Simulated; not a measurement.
# SnK2Cl6, a composed functional: a self-consistent calculation at fixed positions

Program: an electronic-structure code (development build), plane waves with its own PAW datasets. The cell is strained, with displaced atoms. It was generated, and needn't be a real material.

## Input

Lengths are in Å, energies in eV and positions fractional. Keys for the starting density, mixing and convergence are left out.

```yaml
crystal:
  lattice:
    - [-0.141238, 5.06104, 5.00181]
    - [5.255611, -0.148664, 5.009236]
    - [5.032837, 4.845692, 0.07411]
  atoms:
    - { symbol: Sn, position: [0.018352, 0.981902, 0.002835] }
    - { symbol: K, position: [0.28221, 0.25871, 0.181358] }
    - { symbol: K, position: [0.751084, 0.712186, 0.793681] }
    - { symbol: Cl, position: [0.76256, 0.218732, 0.257832] }
    - { symbol: Cl, position: [0.269843, 0.790988, 0.217041] }
    - { symbol: Cl, position: [0.250935, 0.746662, 0.726124] }
    - { symbol: Cl, position: [0.791686, 0.231777, 0.727267] }
    - { symbol: Cl, position: [0.195209, 0.244771, 0.783661] }
    - { symbol: Cl, position: [0.751355, 0.771337, 0.224194] }
kpoints:
  mp_grid: { grid: [2, 2, 2], shift: [0, 0, 0] }
magnetization:
  spin_polarized: false
scf:
  occupations: { method: methfessel_paxton, width: 0.1913 }
hamiltonian:
  pseudopotentials: { kind: paw }
  xc: { preset: r2scan0, exx: 0.318 }
basis:
  ecutwfc: 500
```

## Result

The hybrid ran on the mesh above. Its free energy and density were then corrected to a 3×3×3 mesh, by adding the change that an r2SCAN run showed between the two meshes.

- Free energy: -15637.5295 eV per cell, -1737.5033 eV per atom (its zero depends on the PAW datasets)
- Valence electrons: 74
- k-points at the start of the run: 8
- Spin: not polarised

Electrons near each atom are the smooth valence density's integral over a sphere (radii in Å: Sn 1.40, K 1.40, Cl 1.28). The spheres may overlap, only waves up to 11 Å⁻¹ are summed, and the values aren't ionic charges.

| Atom | Electrons |
|---|---|
| Sn 1 | 12.29 |
| K 2 | 7.78 |
| K 3 | 7.78 |
| Cl 4 | 6.23 |
| Cl 5 | 6.27 |
| Cl 6 | 6.20 |
| Cl 7 | 6.24 |
| Cl 8 | 6.37 |
| Cl 9 | 6.25 |

Long-wave Fourier components of the smooth valence density, as its integral over the cell times exp(-iG·r), in electrons:

| h k l | d, Å | Re | Im |
|---|---|---|---|
| 0 1 0 | 5.988 | 13.7 | 0.91 |
| 1 0 0 | 5.980 | 13.4 | -0.90 |
| 1 1 1 | 5.769 | 9.17 | -0.16 |
| 0 0 1 | 5.656 | 17.8 | 0.23 |
| 0 1 1 | 5.204 | 8.47 | -2.75 |
| 1 0 1 | 5.018 | 8.32 | 0.76 |
| 1 1 0 | 4.968 | 8.57 | -3.22 |
| 1 -1 0 | 3.748 | 11.8 | -0.08 |
| 1 2 1 | 3.624 | 11.6 | -1.02 |
| 1 0 -1 | 3.564 | 10.7 | -6.62 |
| 2 1 1 | 3.556 | 12.6 | -0.75 |
| 0 1 -1 | 3.506 | 11.0 | 4.06 |
| 1 1 2 | 3.490 | 10.5 | -0.47 |
| 0 2 1 | 3.189 | 9.39 | 1.43 |

This state isn't known to be the ground state.
